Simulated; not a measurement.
# Cd2Se, r2SCAN: a self-consistent calculation at fixed positions

Program: an electronic-structure code (development build), plane waves with its own PAW datasets. The cell is a crystal's, with a point defect. It was generated, and needn't be a real material.

## Input

Lengths are in Å, energies in eV and positions fractional. Keys for the starting density, mixing and convergence are left out.

```yaml
crystal:
  lattice:
    - [2.188173, 3.787791, 0.003396]
    - [-2.185738, 3.786386, 0.002097]
    - [0.002119, 0.005172, 7.131441]
  atoms:
    - { symbol: Cd, position: [0.353942, 0.329301, 0.00826] }
    - { symbol: Cd, position: [0.668783, 0.656685, 0.501361] }
    - { symbol: Se, position: [0.657889, 0.673537, 0.883845] }
kpoints:
  mp_grid: { grid: [5, 5, 3], shift: [0.0, 0.0, 0.0] }
magnetization:
  spin_polarized: false
scf:
  occupations: { method: fermi_dirac, width: 0.0617 }
  lower_state_search: "off"
hamiltonian:
  pseudopotentials: { kind: paw }
  xc: r2scan
basis:
  ecutwfc: 500
```

## Result

- Free energy: -22014.3712 eV per cell, -7338.1237 eV per atom (its zero depends on the PAW datasets)
- Energy extrapolated to zero smearing: -22014.3666 eV per cell
- Valence electrons: 56
- k-points at the start of the run: 38
- Spin: not polarised

Electrons near each atom are the smooth valence density's integral over a sphere (radii in Å: Cd 1.40, Se 1.40). The spheres may overlap, only waves up to 11 Å⁻¹ are summed, and the values aren't ionic charges.

| Atom | Electrons |
|---|---|
| Cd 1 | 18.59 |
| Cd 2 | 18.57 |
| Se 3 | 15.06 |

Long-wave Fourier components of the smooth valence density, as its integral over the cell times exp(-iG·r), in electrons:

| h k l | d, Å | Re | Im |
|---|---|---|---|
| 0 0 1 | 7.131 | 11.0 | 9.04 |
| 1 0 0 | 3.789 | -23.6 | 11.7 |
| 1 1 0 | 3.787 | -19.3 | -10.6 |
| 0 1 0 | 3.787 | -21.5 | 10.5 |
| 0 0 2 | 3.566 | 31.0 | 10.4 |
| 1 0 1 | 3.348 | -13.6 | -20.5 |
| 1 1 1 | 3.347 | 4.00 | 14.8 |
| 0 1 1 | 3.345 | -10.5 | -20.1 |
| 1 0 -1 | 3.344 | 0.70 | -12.8 |
| 0 1 -1 | 3.344 | 4.71 | -13.6 |
| 1 1 -1 | 3.343 | -11.0 | 21.9 |
| 1 0 2 | 2.598 | -22.8 | -2.60 |
| 1 1 2 | 2.598 | -1.54 | -4.85 |
| 0 1 2 | 2.596 | -22.5 | -3.39 |

This state isn't known to be the ground state.
